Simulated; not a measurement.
# W2Pt2Co2, r2SCAN: a self-consistent calculation at fixed positions

Program: an electronic-structure code (development build), plane waves with its own PAW datasets. The cell is a known structure type with other elements put in, at an estimated volume. It was generated, and needn't be a real material.

## Input

Lengths are in Å, energies in eV and positions fractional. Keys for the starting density, mixing and convergence are left out.

```yaml
crystal:
  lattice:
    - [4.69188, 0.0, 0.0]
    - [0.0, 4.520784, 0.0]
    - [0.0, 0.0, 7.913341]
  atoms:
    - { symbol: W, position: [0.0, 0.0, 0.5498] }
    - { symbol: W, position: [0.5, 0.5, 0.4502] }
    - { symbol: Pt, position: [0.0, 0.0, 0.0127] }
    - { symbol: Pt, position: [0.5, 0.5, 0.9873] }
    - { symbol: Co, position: [0.0, 0.5, 0.2725] }
    - { symbol: Co, position: [0.5, 0.0, 0.7275] }
kpoints:
  mp_grid: { grid: [4, 4, 3], shift: [0.0, 0.5, 0.0] }
magnetization:
  spin_polarized: false
scf:
  occupations: { method: fermi_dirac, width: 0.0767 }
  lower_state_search: "off"
hamiltonian:
  pseudopotentials: { kind: paw }
  xc: r2scan
basis:
  ecutwfc: 500
```

## Result

- Free energy: -56114.5213 eV per cell, -9352.4202 eV per atom (its zero depends on the PAW datasets)
- Energy extrapolated to zero smearing: -56114.3924 eV per cell
- Valence electrons: 98
- k-points at the start of the run: 12
- Spin: not polarised

Electrons near each atom are the smooth valence density's integral over a sphere (radii in Å: W 1.40, Pt 1.40, Co 1.39). The spheres may overlap, only waves up to 11 Å⁻¹ are summed, and the values aren't ionic charges.

| Atom | Electrons |
|---|---|
| W 1 | 11.74 |
| W 2 | 11.74 |
| Pt 3 | 16.48 |
| Pt 4 | 16.48 |
| Co 5 | 16.06 |
| Co 6 | 16.06 |

Long-wave Fourier components of the smooth valence density, as its integral over the cell times exp(-iG·r), in electrons:

| h k l | d, Å | Re | Im |
|---|---|---|---|
| 0 0 1 | 7.913 | 4.80 | 0.00 |
| 1 0 1 | 4.036 | 0.00 | -24.4 |
| 1 0 -1 | 4.036 | 0.00 | 24.4 |
| 0 0 2 | 3.957 | 14.4 | 0.00 |
| 0 1 1 | 3.925 | 0.00 | 31.3 |
| 0 1 -1 | 3.925 | 0.00 | -31.3 |
| 1 1 0 | 3.256 | 12.8 | 0.00 |
| 1 -1 0 | 3.256 | 12.8 | 0.00 |
| 1 0 2 | 3.025 | 0.00 | -4.52 |
| 1 0 -2 | 3.025 | 0.00 | 4.52 |
| 1 1 1 | 3.011 | 11.6 | 0.00 |
| 1 1 -1 | 3.011 | 11.6 | 0.00 |
| 1 -1 1 | 3.011 | 11.6 | 0.00 |
| 1 -1 -1 | 3.011 | 11.6 | 0.00 |

This state isn't known to be the ground state.
